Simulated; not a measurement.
# As6Zr2, a composed functional: a self-consistent calculation at fixed positions

Program: an electronic-structure code (development build), plane waves with its own PAW datasets. The cell is a known structure type with other elements put in, then strained and with its atoms displaced. It was generated, and needn't be a real material.

## Input

Lengths are in Å, energies in eV and positions fractional. Keys for the starting density, mixing and convergence are left out.

```yaml
crystal:
  lattice:
    - [0.098477, 4.50962, 0.04783]
    - [4.394302, 0.098477, 0.054249]
    - [2.129375, 2.20088, -9.137913]
  atoms:
    - { symbol: As, position: [0.478531, 0.085043, 0.011854] }
    - { symbol: As, position: [0.015291, 0.608098, 0.960037] }
    - { symbol: As, position: [0.72786, 0.313744, 0.496304] }
    - { symbol: As, position: [0.186885, 0.643888, 0.545686] }
    - { symbol: As, position: [0.35202, 0.351527, 0.25007] }
    - { symbol: As, position: [0.567633, 0.69128, 0.74075] }
    - { symbol: Zr, position: [0.086253, 0.147757, 0.774415] }
    - { symbol: Zr, position: [0.821156, 0.887001, 0.245469] }
kpoints:
  mp_grid: { grid: [4, 4, 2], shift: [0.5, 0.5, 0.0] }
magnetization:
  spin_polarized: false
scf:
  occupations: { method: fermi_dirac }
  lower_state_search: "off"
hamiltonian:
  pseudopotentials: { kind: paw }
  xc: { exchange: rpw86, correlation: pbe }
basis:
  ecutwfc: 420
```

## Result

- Free energy: -37777.6798 eV per cell, -4722.2100 eV per atom (its zero depends on the PAW datasets)
- Energy extrapolated to zero smearing: -37777.5965 eV per cell
- Valence electrons: 114
- k-points at the start of the run: 16
- Spin: not polarised

Electrons near each atom are the smooth valence density's integral over a sphere (radii in Å: As 1.40, Zr 1.40). The spheres may overlap, only waves up to 11 Å⁻¹ are summed, and the values aren't ionic charges.

| Atom | Electrons |
|---|---|
| As 1 | 13.86 |
| As 2 | 13.97 |
| As 3 | 13.83 |
| As 4 | 13.91 |
| As 5 | 13.87 |
| As 6 | 13.88 |
| Zr 7 | 9.93 |
| Zr 8 | 9.74 |

Long-wave Fourier components of the smooth valence density, as its integral over the cell times exp(-iG·r), in electrons:

| h k l | d, Å | Re | Im |
|---|---|---|---|
| 0 0 1 | 9.185 | 1.25 | 6.04 |
| 0 0 2 | 4.593 | 4.66 | -1.32 |
| 1 0 0 | 4.397 | -4.73 | -3.61 |
| 1 0 1 | 4.355 | -0.83 | 0.23 |
| 0 1 0 | 4.294 | -11.7 | 0.14 |
| 0 1 1 | 4.247 | -0.33 | -1.81 |
| 1 0 -1 | 3.666 | -1.03 | -8.81 |
| 0 1 -1 | 3.610 | 27.3 | 4.94 |
| 1 0 2 | 3.593 | 5.14 | 8.99 |
| 0 1 2 | 3.527 | -2.62 | -3.44 |
| 1 1 1 | 3.216 | -3.25 | 9.70 |
| 1 -1 0 | 3.078 | -6.72 | -2.72 |
| 1 1 0 | 3.067 | -6.39 | 16.8 |
| 0 0 3 | 3.062 | -0.89 | 12.4 |

This state isn't known to be the ground state.
